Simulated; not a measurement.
# Cu4F8, r2SCAN +U: a self-consistent calculation at fixed positions

Program: an electronic-structure code (development build), plane waves with its own PAW datasets. The cell matches entry 9009094 of the Crystallography Open Database, at 1.040 times its volume per atom.

## Input

Lengths are in Å, energies in eV and positions fractional. Keys for the starting density, mixing and convergence are left out.

```yaml
crystal:
  lattice:
    - [4.6510035, 4.60033898, 0.0]
    - [4.6510035, -4.60033898, 0.0]
    - [-0.39074509, 0.0, 3.3413559]
  atoms:
    - { symbol: Cu, position: [0.0, 0.0, 0.0] }
    - { symbol: Cu, position: [0.5, 0.5, 0.0] }
    - { symbol: Cu, position: [0.0, 0.5, 0.5] }
    - { symbol: Cu, position: [0.5, 0.0, 0.5] }
    - { symbol: F, position: [0.3, 0.0, 0.044] }
    - { symbol: F, position: [0.8, 0.5, 0.044] }
    - { symbol: F, position: [0.0, 0.2, 0.456] }
    - { symbol: F, position: [0.5, 0.7, 0.456] }
    - { symbol: F, position: [0.2, 0.5, 0.956] }
    - { symbol: F, position: [0.7, 0.0, 0.956] }
    - { symbol: F, position: [0.0, 0.8, 0.544] }
    - { symbol: F, position: [0.5, 0.3, 0.544] }
kpoints:
  mp_grid: { grid: [3, 3, 5], shift: [0.0, 0.0, 0.5] }
magnetization:
  spin_polarized: true
scf:
  occupations: { method: fermi_dirac, width: 0.0441 }
hamiltonian:
  pseudopotentials: { kind: paw }
  xc: r2scan
  hubbard:
    projectors: all-electron-ortho-atomic
    sites: [{ species: Cu, l: d, u_eff: 2.66 }]
basis:
  ecutwfc: 500
```

## Result

- Free energy: -33000.3421 eV per cell, -2750.0285 eV per atom (its zero depends on the PAW datasets)
- Energy extrapolated to zero smearing: -33000.3421 eV per cell
- Valence electrons: 132
- k-points at the start of the run: 23 (the crystal's symmetry wasn't imposed)
- Spin: collinear
- Total spin moment of the cell: about 0.0 μB

Electrons near each atom are the smooth valence density's integral over a sphere (radii in Å: Cu 1.40, F 0.96). The spheres may overlap, only waves up to 11 Å⁻¹ are summed, and the values aren't ionic charges. The spin moments are the program's own, from other spheres that don't overlap.

| Atom | Electrons | Spin moment, μB |
|---|---|---|
| Cu 1 | 18.64 | -0.80 |
| Cu 2 | 18.64 | -0.80 |
| Cu 3 | 18.64 | 0.80 |
| Cu 4 | 18.64 | 0.80 |
| F 5 | 6.74 | 0.00 |
| F 6 | 6.74 | 0.00 |
| F 7 | 6.74 | 0.00 |
| F 8 | 6.74 | 0.00 |
| F 9 | 6.74 | 0.00 |
| F 10 | 6.74 | 0.00 |
| F 11 | 6.74 | 0.00 |
| F 12 | 6.74 | 0.00 |

Long-wave Fourier components of the smooth valence density, as its integral over the cell times exp(-iG·r), in electrons:

| h k l | d, Å | Re | Im |
|---|---|---|---|
| 0 2 0 | 3.260 | 63.6 | 0.00 |
| 2 0 0 | 3.260 | 63.6 | 0.00 |
| 1 1 -1 | 2.870 | 54.6 | 0.00 |
| 1 -1 1 | 2.704 | 42.5 | 0.00 |
| 1 -1 -1 | 2.704 | 42.5 | 0.00 |
| 1 1 1 | 2.569 | 31.2 | 0.00 |
| 0 2 -1 | 2.435 | 36.3 | 0.00 |
| 2 0 -1 | 2.435 | -36.3 | 0.00 |
| 2 2 0 | 2.310 | 20.7 | 0.00 |
| 2 -2 0 | 2.300 | 20.7 | 0.00 |
| 0 2 1 | 2.243 | 28.4 | 0.00 |
| 2 0 1 | 2.243 | -28.4 | 0.00 |
| 1 3 0 | 2.064 | -18.6 | 0.00 |
| 3 1 0 | 2.064 | 18.6 | 0.00 |

This state isn't known to be the ground state.
